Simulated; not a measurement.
# ThCo2, PBE: a self-consistent calculation at fixed positions

Program: an electronic-structure code (development build), plane waves with its own PAW datasets. The cell matches entry 2310523 of the Crystallography Open Database, at 0.980 times its volume per atom.

## Input

Lengths are in Å, energies in eV and positions fractional. Keys for the starting density, mixing and convergence are left out.

```yaml
crystal:
  lattice:
    - [0.0, 3.988635, 0.0]
    - [3.988635, 0.0, 0.0]
    - [1.994317, 1.994317, -4.847955]
  atoms:
    - { symbol: Th, position: [0.0, 0.0, 0.0] }
    - { symbol: Co, position: [0.75, 0.25, 0.5] }
    - { symbol: Co, position: [0.25, 0.75, 0.5] }
kpoints:
  mp_grid: { grid: [5, 5, 4], shift: [0.0, 0.0, 0.5] }
magnetization:
  spin_polarized: false
scf:
  occupations: { method: fermi_dirac }
  lower_state_search: "off"
hamiltonian:
  pseudopotentials: { kind: paw }
  xc: pbe
basis:
  ecutwfc: 420
```

## Result

- Free energy: -23483.6546 eV per cell, -7827.8849 eV per atom (its zero depends on the PAW datasets)
- Energy extrapolated to zero smearing: -23483.5059 eV per cell
- Valence electrons: 46
- k-points at the start of the run: 30
- Spin: not polarised

Electrons near each atom are the smooth valence density's integral over a sphere (radii in Å: Th 1.40, Co 1.39). The spheres may overlap, only waves up to 11 Å⁻¹ are summed, and the values aren't ionic charges.

| Atom | Electrons |
|---|---|
| Th 1 | 8.47 |
| Co 2 | 16.17 |
| Co 3 | 16.17 |

Long-wave Fourier components of the smooth valence density, as its integral over the cell times exp(-iG·r), in electrons:

| h k l | d, Å | Re | Im |
|---|---|---|---|
| 0 0 1 | 4.848 | -22.7 | 0.00 |
| 0 1 0 | 3.689 | 5.37 | 0.00 |
| 0 1 1 | 3.689 | 5.37 | 0.00 |
| 1 0 0 | 3.689 | 5.37 | 0.00 |
| 1 0 1 | 3.689 | 5.37 | 0.00 |
| 1 1 1 | 2.820 | -20.9 | 0.00 |
| 1 -1 0 | 2.820 | -20.9 | 0.00 |
| 0 1 2 | 2.511 | 2.48 | 0.00 |
| 0 1 -1 | 2.511 | 2.48 | 0.00 |
| 1 0 2 | 2.511 | 2.48 | 0.00 |
| 1 0 -1 | 2.511 | 2.48 | 0.00 |
| 1 -1 1 | 2.438 | 24.5 | 0.00 |
| 1 -1 -1 | 2.438 | 24.5 | 0.00 |
| 1 1 0 | 2.438 | 24.5 | 0.00 |

This state isn't known to be the ground state.
